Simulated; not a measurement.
# Ba2Co2S4, LDA with spin-orbit coupling: a self-consistent calculation at fixed positions

Program: an electronic-structure code (development build), plane waves with its own PAW datasets. The cell matches entry 1005016 of the Crystallography Open Database, at 1.013 times its volume per atom.

## Input

Lengths are in Å, energies in eV and positions fractional. Keys for the starting density, mixing and convergence are left out.

```yaml
crystal:
  lattice:
    - [3.234852, 3.260615, 0.0]
    - [3.234852, -3.260615, 0.0]
    - [0.0, 0.0, -8.980026]
  atoms:
    - { symbol: Ba, position: [0.25, 0.75, 0.8019] }
    - { symbol: Ba, position: [0.75, 0.25, 0.1981] }
    - { symbol: Co, position: [0.25, 0.75, 0.4068], spin: 3, spin_axis: [0.0, 0.0, -1.0] }
    - { symbol: Co, position: [0.75, 0.25, 0.5932], spin: -3, spin_axis: [0.0, 0.0, -1.0] }
    - { symbol: S, position: [0.25, 0.75, 0.1504] }
    - { symbol: S, position: [0.75, 0.25, 0.8496] }
    - { symbol: S, position: [0.75, 0.75, 0.5] }
    - { symbol: S, position: [0.25, 0.25, 0.5] }
kpoints:
  mp_grid: { grid: [4, 4, 2], shift: [0.5, 0.5, 0.5] }
magnetization:
  noncollinear: true
  spin_orbit: true
scf:
  occupations: { method: fermi_dirac }
hamiltonian:
  pseudopotentials: { kind: paw_fr }
  xc: lda
basis:
  ecutwfc: 420
```

## Result

- Free energy: -25181.4355 eV per cell, -3147.6794 eV per atom (its zero depends on the PAW datasets)
- Energy extrapolated to zero smearing: -25181.2849 eV per cell
- Valence electrons: 78
- k-points at the start of the run: 8
- Spin: spinor wavefunctions
- Total spin moment of the cell: about (0.0, 0.0, 0.0) μB

Electrons near each atom are the smooth valence density's integral over a sphere (radii in Å: Ba 1.40, Co 1.39, S 1.32). The spheres may overlap, only waves up to 11 Å⁻¹ are summed, and the values aren't ionic charges. The spin moments are the program's own, under a smooth weight round each atom that overlaps its neighbours', so an atom can show some of a neighbour's spin and they needn't add up to the total.

| Atom | Electrons | Spin moment (x, y, z), μB |
|---|---|---|
| Ba 1 | 7.33 | 0.00, 0.00, -0.01 |
| Ba 2 | 7.33 | 0.00, 0.00, 0.01 |
| Co 3 | 16.55 | 0.00, 0.00, -1.35 |
| Co 4 | 16.55 | 0.00, 0.00, 1.35 |
| S 5 | 5.29 | 0.00, 0.00, -0.08 |
| S 6 | 5.29 | 0.00, 0.00, 0.08 |
| S 7 | 5.29 | 0.00, 0.00, 0.00 |
| S 8 | 5.29 | 0.00, 0.00, 0.00 |

Long-wave Fourier components of the smooth valence density, as its integral over the cell times exp(-iG·r), in electrons:

| h k l | d, Å | Re | Im |
|---|---|---|---|
| 0 0 1 | 8.980 | -26.2 | 0.00 |
| 0 0 2 | 4.490 | 7.72 | 0.00 |
| 0 1 1 | 4.089 | 12.1 | 0.00 |
| 0 1 -1 | 4.089 | -12.1 | 0.00 |
| 1 0 1 | 4.089 | -12.1 | 0.00 |
| 1 0 -1 | 4.089 | 12.1 | 0.00 |
| 1 -1 0 | 3.261 | -34.1 | 0.00 |
| 1 1 0 | 3.235 | 33.9 | 0.00 |
| 0 1 2 | 3.211 | -22.9 | 0.00 |
| 0 1 -2 | 3.211 | 22.9 | 0.00 |
| 1 0 2 | 3.211 | 22.9 | 0.00 |
| 1 0 -2 | 3.211 | -22.9 | 0.00 |
| 1 -1 1 | 3.065 | 10.3 | 0.00 |
| 1 -1 -1 | 3.065 | 10.3 | 0.00 |

This state isn't known to be the ground state.
